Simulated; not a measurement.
# V2Ir2, HSE06: a self-consistent calculation at fixed positions

Program: an electronic-structure code (development build), plane waves with its own PAW datasets. The cell is a known structure type with other elements put in, at an estimated volume. It was generated, and needn't be a real material.

## Input

Lengths are in Å, energies in eV and positions fractional. Keys for the starting density, mixing and convergence are left out.

```yaml
crystal:
  lattice:
    - [3.872115, 0.0, 0.0]
    - [0.0, 3.872115, 0.0]
    - [0.0, 0.0, 3.659174]
  atoms:
    - { symbol: V, position: [0.0, 0.5, 0.5], spin: 2.0 }
    - { symbol: V, position: [0.5, 0.0, 0.5], spin: -2.0 }
    - { symbol: Ir, position: [0.0, 0.0, 0.0], spin: 1.0 }
    - { symbol: Ir, position: [0.5, 0.5, 0.0], spin: -1.0 }
kpoints:
  mp_grid: { grid: [5, 5, 5], shift: [0, 0, 0] }
magnetization:
  spin_polarized: true
scf:
  occupations: { method: fermi_dirac }
hamiltonian:
  pseudopotentials: { kind: paw }
  xc: hse06
basis:
  ecutwfc: 420
```

## Result

- Free energy: -29698.3288 eV per cell, -7424.5822 eV per atom (its zero depends on the PAW datasets)
- Energy extrapolated to zero smearing: -29698.2968 eV per cell
- Valence electrons: 60
- k-points at the start of the run: 27
- Spin: collinear
- Total spin moment of the cell: about 0.0 μB

Electrons near each atom are the smooth valence density's integral over a sphere (radii in Å: V 1.40, Ir 1.40). The spheres may overlap, only waves up to 11 Å⁻¹ are summed, and the values aren't ionic charges. The spin moments are the program's own, from other spheres that don't overlap.

| Atom | Electrons | Spin moment, μB |
|---|---|---|
| V 1 | 12.47 | 1.12 |
| V 2 | 12.47 | -1.12 |
| Ir 3 | 16.31 | 0.00 |
| Ir 4 | 16.31 | 0.00 |

Long-wave Fourier components of the smooth valence density, as its integral over the cell times exp(-iG·r), in electrons:

| h k l | d, Å | Re | Im |
|---|---|---|---|
| 0 0 1 | 3.659 | 4.62 | 0.00 |
| 1 1 0 | 2.738 | 2.69 | 0.00 |
| 1 -1 0 | 2.738 | 2.69 | 0.00 |
| 1 1 1 | 2.192 | 25.7 | 0.00 |
| 1 1 -1 | 2.192 | 25.7 | 0.00 |
| 1 -1 1 | 2.192 | 25.7 | 0.00 |
| 1 -1 -1 | 2.192 | 25.7 | 0.00 |
| 0 2 0 | 1.936 | 21.3 | 0.00 |
| 2 0 0 | 1.936 | 21.3 | 0.00 |
| 0 0 2 | 1.830 | 19.5 | 0.00 |
| 0 2 1 | 1.711 | -1.03 | 0.00 |
| 0 2 -1 | 1.711 | -1.03 | 0.00 |
| 2 0 1 | 1.711 | -1.03 | 0.00 |
| 2 0 -1 | 1.711 | -1.03 | 0.00 |

This state isn't known to be the ground state.
